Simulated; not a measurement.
# I6Cs2Te, r2SCAN: a self-consistent calculation at fixed positions

Program: an electronic-structure code (development build), plane waves with its own PAW datasets. The cell is a slab in vacuum. It was generated, and needn't be a real material.

## Input

Lengths are in Å, energies in eV and positions fractional. Keys for the starting density, mixing and convergence are left out.

```yaml
crystal:
  lattice:
    - [8.513203, 0.0, 0.0]
    - [0.122833, -8.441382, 0.0]
    - [0.0, 0.0, 15.104917]
  atoms:
    - { symbol: I, position: [0.873836, 0.591263, 0.28292] }
    - { symbol: I, position: [0.132292, 0.90904, 0.093678] }
    - { symbol: I, position: [0.348423, 0.080975, 0.267298] }
    - { symbol: I, position: [0.551148, 0.397437, 0.143517] }
    - { symbol: I, position: [0.378373, 0.621088, 0.303272] }
    - { symbol: I, position: [0.904039, 0.121043, 0.310378] }
    - { symbol: Cs, position: [0.120975, 0.365018, 0.088548] }
    - { symbol: Cs, position: [0.644955, 0.904574, 0.131196] }
    - { symbol: Te, position: [0.643182, 0.378381, 0.286811] }
kpoints:
  mp_grid: { grid: [2, 2, 1], shift: [0.5, 0.0, 0.0] }
magnetization:
  spin_polarized: false
scf:
  occupations: { method: fermi_dirac }
  lower_state_search: "off"
hamiltonian:
  pseudopotentials: { kind: paw }
  xc: r2scan
basis:
  ecutwfc: 500
```

## Result

- Free energy: -63538.4302 eV per cell, -7059.8256 eV per atom (its zero depends on the PAW datasets)
- Energy extrapolated to zero smearing: -63538.4157 eV per cell
- Valence electrons: 136
- k-points at the start of the run: 2
- Spin: not polarised

Electrons near each atom are the smooth valence density's integral over a sphere (radii in Å: I 1.40, Cs 1.40, Te 1.40). The spheres may overlap, only waves up to 11 Å⁻¹ are summed, and the values aren't ionic charges.

| Atom | Electrons |
|---|---|
| I 1 | 15.10 |
| I 2 | 15.09 |
| I 3 | 15.06 |
| I 4 | 15.36 |
| I 5 | 15.06 |
| I 6 | 15.03 |
| Cs 7 | 6.67 |
| Cs 8 | 6.67 |
| Te 9 | 14.17 |

Long-wave Fourier components of the smooth valence density, as its integral over the cell times exp(-iG·r), in electrons:

| h k l | d, Å | Re | Im |
|---|---|---|---|
| 0 0 1 | 15.105 | 16.4 | -112 |
| 1 0 0 | 8.512 | -8.87 | 1.50 |
| 0 1 0 | 8.441 | -7.51 | -11.3 |
| 0 0 2 | 7.553 | -60.6 | -6.95 |
| 1 0 1 | 7.416 | 6.96 | 1.69 |
| 1 0 -1 | 7.416 | -4.96 | -21.9 |
| 0 1 1 | 7.369 | -4.71 | 11.2 |
| 0 1 -1 | 7.369 | 17.7 | -8.35 |
| 1 1 0 | 6.038 | 30.6 | -11.4 |
| 1 -1 0 | 5.951 | 8.48 | -26.9 |
| 1 0 2 | 5.649 | 5.19 | -8.64 |
| 1 0 -2 | 5.649 | 25.3 | -17.0 |
| 0 1 2 | 5.628 | 14.5 | 2.93 |
| 0 1 -2 | 5.628 | 11.7 | 17.4 |

This state isn't known to be the ground state.
